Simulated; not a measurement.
# Mg2B4, r2SCAN: a self-consistent calculation at fixed positions

Program: an electronic-structure code (development build), plane waves with its own PAW datasets. The cell is strained, with displaced atoms. It was generated, and needn't be a real material.

## Input

Lengths are in Å, energies in eV and positions fractional. Keys for the starting density, mixing and convergence are left out.

```yaml
crystal:
  lattice:
    - [3.158536, -0.001967, -3.610503]
    - [-1.581155, 2.732508, -0.000161]
    - [3.157664, -0.002894, 3.60974]
  atoms:
    - { symbol: Mg, position: [0.039321, 0.056783, 0.017707] }
    - { symbol: Mg, position: [0.502657, 0.960993, 0.479376] }
    - { symbol: B, position: [0.40953, 0.608733, 0.918722] }
    - { symbol: B, position: [0.915471, 0.656556, 0.448649] }
    - { symbol: B, position: [0.057089, 0.358071, 0.565126] }
    - { symbol: B, position: [0.611083, 0.305628, 0.076711] }
kpoints:
  mp_grid: { grid: [4, 7, 4], shift: [0.5, 0.0, 0.5] }
magnetization:
  spin_polarized: false
scf:
  occupations: { method: fermi_dirac }
  lower_state_search: "off"
hamiltonian:
  pseudopotentials: { kind: paw }
  xc: r2scan
basis:
  ecutwfc: 500
```

## Result

- Free energy: -4478.8029 eV per cell, -746.4671 eV per atom (its zero depends on the PAW datasets)
- Energy extrapolated to zero smearing: -4478.7823 eV per cell
- Valence electrons: 32
- k-points at the start of the run: 56
- Spin: not polarised

Electrons near each atom are the smooth valence density's integral over a sphere (radii in Å: Mg 1.40, B 1.15). The spheres may overlap, only waves up to 11 Å⁻¹ are summed, and the values aren't ionic charges.

| Atom | Electrons |
|---|---|
| Mg 1 | 9.20 |
| Mg 2 | 9.16 |
| B 3 | 2.94 |
| B 4 | 3.26 |
| B 5 | 3.20 |
| B 6 | 2.96 |

Long-wave Fourier components of the smooth valence density, as its integral over the cell times exp(-iG·r), in electrons:

| h k l | d, Å | Re | Im |
|---|---|---|---|
| 1 0 0 | 4.358 | 0.16 | -1.31 |
| 0 0 1 | 4.357 | -0.20 | -1.74 |
| 1 0 -1 | 3.610 | 7.95 | -2.39 |
| 0 1 -1 | 2.893 | 0.28 | -2.62 |
| 1 -1 0 | 2.893 | -0.41 | 2.54 |
| 1 -1 1 | 2.736 | 12.1 | -0.56 |
| 1 0 1 | 2.732 | 10.3 | -1.66 |
| 0 1 0 | 2.731 | 10.1 | -1.04 |
| 2 0 -1 | 2.203 | -0.62 | -1.69 |
| 1 0 -2 | 2.202 | 0.33 | 1.83 |
| 2 -1 0 | 2.181 | 12.8 | -2.74 |
| 0 1 -2 | 2.180 | 12.5 | -0.78 |
| 2 0 0 | 2.179 | 12.6 | -2.97 |
| 1 1 -1 | 2.178 | 13.2 | -2.01 |

This state isn't known to be the ground state.
